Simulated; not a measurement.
# F6CrHg, a composed functional +U: a self-consistent calculation at fixed positions

Program: an electronic-structure code (development build), plane waves with its own PAW datasets. The cell is a slab in vacuum. It was generated, and needn't be a real material.

## Input

Lengths are in Å, energies in eV and positions fractional. Keys for the starting density, mixing and convergence are left out.

```yaml
crystal:
  lattice:
    - [5.792989, 0.0, 0.0]
    - [-2.357628, -8.854392, 0.0]
    - [0.0, 0.0, 13.695798]
  atoms:
    - { symbol: F, position: [0.259672, 0.007853, 0.061797] }
    - { symbol: F, position: [0.307375, 0.666847, 0.080284] }
    - { symbol: F, position: [0.294796, 0.344878, 0.078437] }
    - { symbol: F, position: [0.828447, 0.667052, 0.027931] }
    - { symbol: F, position: [0.879267, 0.99574, 0.053839] }
    - { symbol: F, position: [0.78009, 0.300139, 0.010714] }
    - { symbol: Cr, position: [0.044861, 0.850393, 0.067781] }
    - { symbol: Hg, position: [0.653863, 0.128017, 0.148403] }
kpoints:
  mp_grid: { grid: [3, 2, 1], shift: [0.5, 0.0, 0.0] }
magnetization:
  spin_polarized: false
scf:
  occupations: { method: methfessel_paxton, width: 0.0857 }
  lower_state_search: "off"
hamiltonian:
  pseudopotentials: { kind: paw }
  xc: { exchange: { rpw86: 0.47, pbe: 0.53 }, correlation: lyp }
  hubbard:
    projectors: all-electron-ortho-atomic
    sites: [{ species: Cr, l: d, u: 1.89, j: 0.75 }]
basis:
  ecutwfc: 420
```

## Result

- Free energy: -22090.1479 eV per cell, -2761.2685 eV per atom (its zero depends on the PAW datasets)
- Energy extrapolated to zero smearing: -22090.1465 eV per cell
- Valence electrons: 76
- k-points at the start of the run: 4
- Spin: not polarised

Electrons near each atom are the smooth valence density's integral over a sphere (radii in Å: F 0.96, Cr 1.40, Hg 1.40). The spheres may overlap, only waves up to 11 Å⁻¹ are summed, and the values aren't ionic charges.

| Atom | Electrons |
|---|---|
| F 1 | 6.73 |
| F 2 | 6.44 |
| F 3 | 6.36 |
| F 4 | 6.53 |
| F 5 | 6.64 |
| F 6 | 6.41 |
| Cr 7 | 14.16 |
| Hg 8 | 18.19 |

Eigenvalues of the Hubbard occupation matrices (for one spin):

- Cr 7 3d: 0.14 0.22 0.36 0.42 0.93

Long-wave Fourier components of the smooth valence density, as its integral over the cell times exp(-iG·r), in electrons:

| h k l | d, Å | Re | Im |
|---|---|---|---|
| 0 0 1 | 13.696 | 63.0 | -34.2 |
| 0 1 0 | 8.854 | 20.9 | -3.54 |
| 0 1 1 | 7.436 | 9.35 | -12.8 |
| 0 1 -1 | 7.436 | 20.4 | 14.4 |
| 0 0 2 | 6.848 | 33.5 | -49.8 |
| 1 0 0 | 5.598 | 6.14 | 8.31 |
| 0 1 2 | 5.417 | -1.13 | -8.93 |
| 0 1 -2 | 5.417 | 5.19 | 26.4 |
| 1 -1 0 | 5.401 | -8.73 | -9.47 |
| 1 0 1 | 5.182 | 13.2 | 7.50 |
| 1 0 -1 | 5.182 | 5.03 | 1.62 |
| 1 -1 1 | 5.024 | -3.74 | -1.30 |
| 1 -1 -1 | 5.024 | -1.97 | -18.7 |
| 0 0 3 | 4.565 | 6.65 | -44.2 |

This state isn't known to be the ground state.
